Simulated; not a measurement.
# O2Sr2Cu2Se6, PBE +U: a self-consistent calculation at fixed positions

Program: an electronic-structure code (development build), plane waves with its own PAW datasets. The cell is a known structure type with other elements put in, then strained and with its atoms displaced. It was generated, and needn't be a real material.

## Input

Lengths are in Å, energies in eV and positions fractional. Keys for the starting density, mixing and convergence are left out.

```yaml
crystal:
  lattice:
    - [3.992913, -0.041805, 0.008384]
    - [2.06567, -6.697021, 0.002156]
    - [-0.02148, -0.003151, -10.345702]
  atoms:
    - { symbol: O, position: [0.008391, 0.986869, 0.99759], spin: 0.0 }
    - { symbol: O, position: [0.003616, 0.009459, 0.506142], spin: 0.0 }
    - { symbol: Sr, position: [0.759005, 0.498173, 0.750969], spin: 0.0 }
    - { symbol: Sr, position: [0.235545, 0.495966, 0.249737], spin: 0.0 }
    - { symbol: Cu, position: [0.473277, 0.048776, 0.74769], spin: 1.0 }
    - { symbol: Cu, position: [0.504967, 0.927584, 0.245615], spin: 1.0 }
    - { symbol: Se, position: [0.392321, 0.273496, 0.931147], spin: 0.0 }
    - { symbol: Se, position: [0.617927, 0.739085, 0.444816], spin: 0.0 }
    - { symbol: Se, position: [0.611861, 0.746126, 0.067303], spin: 0.0 }
    - { symbol: Se, position: [0.377629, 0.279524, 0.568157], spin: 0.0 }
    - { symbol: Se, position: [0.081992, 0.83752, 0.754707], spin: 0.0 }
    - { symbol: Se, position: [0.920449, 0.158339, 0.259169], spin: 0.0 }
kpoints:
  mp_grid: { grid: [5, 3, 2], shift: [0.5, 0.5, 0.5] }
magnetization:
  spin_polarized: true
scf:
  occupations: { method: fermi_dirac }
hamiltonian:
  pseudopotentials: { kind: paw }
  xc: pbe
  hubbard:
    projectors: all-electron-ortho-atomic
    sites: [{ species: Cu, l: d, u_eff: 2.2 }]
total_charge: 1
basis:
  ecutwfc: 420
```

## Result

- Free energy: -54290.8519 eV per cell, -4524.2377 eV per atom (its zero depends on the PAW datasets)
- Energy extrapolated to zero smearing: -54290.6523 eV per cell
- Valence electrons: 165
- k-points at the start of the run: 15
- Spin: collinear
- Total spin moment of the cell: about -2.2 μB

Electrons near each atom are the smooth valence density's integral over a sphere (radii in Å: O 0.95, Sr 1.40, Cu 1.40, Se 1.40). The spheres may overlap, only waves up to 11 Å⁻¹ are summed, and the values aren't ionic charges. The spin moments are the program's own, from other spheres that don't overlap.

| Atom | Electrons | Spin moment, μB |
|---|---|---|
| O 1 | 5.16 | -0.84 |
| O 2 | 5.15 | -0.88 |
| Sr 3 | 8.06 | -0.02 |
| Sr 4 | 8.02 | -0.01 |
| Cu 5 | 18.51 | 0.02 |
| Cu 6 | 18.65 | 0.05 |
| Se 7 | 14.71 | -0.05 |
| Se 8 | 14.68 | 0.01 |
| Se 9 | 14.79 | -0.05 |
| Se 10 | 14.70 | -0.09 |
| Se 11 | 14.82 | -0.03 |
| Se 12 | 14.80 | -0.03 |

Long-wave Fourier components of the smooth valence density, as its integral over the cell times exp(-iG·r), in electrons:

| h k l | d, Å | Re | Im |
|---|---|---|---|
| 0 0 1 | 10.346 | -0.58 | 1.65 |
| 0 1 0 | 6.675 | 37.4 | 2.79 |
| 0 1 1 | 5.611 | 12.1 | 1.05 |
| 0 1 -1 | 5.607 | -10.2 | 2.22 |
| 0 0 2 | 5.173 | -27.6 | -0.63 |
| 0 1 2 | 4.090 | -22.4 | -0.66 |
| 0 1 -2 | 4.087 | -27.1 | 0.06 |
| 1 1 0 | 3.847 | -28.2 | -2.84 |
| 1 0 0 | 3.803 | -36.3 | -2.66 |
| 1 1 -1 | 3.610 | 24.9 | 1.69 |
| 1 1 1 | 3.601 | -24.4 | 1.12 |
| 1 0 -1 | 3.575 | -17.5 | 0.19 |
| 1 0 1 | 3.565 | 15.1 | -0.90 |
| 0 0 3 | 3.449 | -2.32 | 1.86 |

This state isn't known to be the ground state.
